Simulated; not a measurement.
# Tb2O4, r2SCAN +U: a self-consistent calculation at fixed positions

Program: an electronic-structure code (development build), plane waves with its own PAW datasets. The cell is a known structure type with other elements put in, at an estimated volume. It was generated, and needn't be a real material.

## Input

Lengths are in Å, energies in eV and positions fractional. Keys for the starting density, mixing and convergence are left out.

```yaml
crystal:
  lattice:
    - [2.60360589, 2.60360589, 0.0]
    - [-2.60360589, 2.60360589, 0.0]
    - [0.0, 0.0, 5.20721179]
  atoms:
    - { symbol: Tb, position: [0.0, 0.0, 0.0], spin: 7.0 }
    - { symbol: Tb, position: [0.5, 0.5, 0.5], spin: -7.0 }
    - { symbol: O, position: [0.5, 0.0, 0.25] }
    - { symbol: O, position: [0.0, 0.5, 0.75] }
    - { symbol: O, position: [0.5, 0.0, 0.75] }
    - { symbol: O, position: [0.0, 0.5, 0.25] }
kpoints:
  mp_grid: { grid: [5, 5, 4], shift: [0.5, 0.5, 0.0] }
magnetization:
  spin_polarized: true
scf:
  occupations: { method: fermi_dirac, width: 0.0905 }
hamiltonian:
  pseudopotentials: { kind: paw }
  xc: r2scan
  hubbard:
    projectors: all-electron-ortho-atomic
    sites: [{ species: Tb, l: f, u_eff: 7.33 }]
basis:
  ecutwfc: 500
```

## Result

- Free energy: -22194.4944 eV per cell, -3699.0824 eV per atom (its zero depends on the PAW datasets)
- Energy extrapolated to zero smearing: -22194.4928 eV per cell
- Valence electrons: 62
- k-points at the start of the run: 18
- Spin: collinear
- Total spin moment of the cell: about 0.0 μB

Electrons near each atom are the smooth valence density's integral over a sphere (radii in Å: Tb 1.40, O 0.95). The spheres may overlap, only waves up to 11 Å⁻¹ are summed, and the values aren't ionic charges. The spin moments are the program's own, from other spheres that don't overlap.

| Atom | Electrons | Spin moment, μB |
|---|---|---|
| Tb 1 | 16.78 | 6.66 |
| Tb 2 | 16.78 | -6.66 |
| O 3 | 5.80 | 0.00 |
| O 4 | 5.80 | 0.00 |
| O 5 | 5.80 | 0.00 |
| O 6 | 5.80 | 0.00 |

Long-wave Fourier components of the smooth valence density, as its integral over the cell times exp(-iG·r), in electrons:

| h k l | d, Å | Re | Im |
|---|---|---|---|
| 0 1 1 | 3.006 | 22.6 | 0.00 |
| 0 1 -1 | 3.006 | 22.6 | 0.00 |
| 1 0 1 | 3.006 | 22.6 | 0.00 |
| 1 0 -1 | 3.006 | 22.6 | 0.00 |
| 0 0 2 | 2.604 | 3.38 | 0.00 |
| 1 1 0 | 2.604 | 3.38 | 0.00 |
| 1 -1 0 | 2.604 | 3.38 | 0.00 |
| 1 1 2 | 1.841 | 23.8 | 0.00 |
| 1 1 -2 | 1.841 | 23.8 | 0.00 |
| 1 -1 2 | 1.841 | 23.8 | 0.00 |
| 1 -1 -2 | 1.841 | 23.8 | 0.00 |
| 0 2 0 | 1.841 | 23.8 | 0.00 |
| 2 0 0 | 1.841 | 23.8 | 0.00 |
| 0 1 3 | 1.570 | 9.72 | 0.00 |

This state isn't known to be the ground state. An open f shell has many self-consistent states, and a run often ends in a higher one.
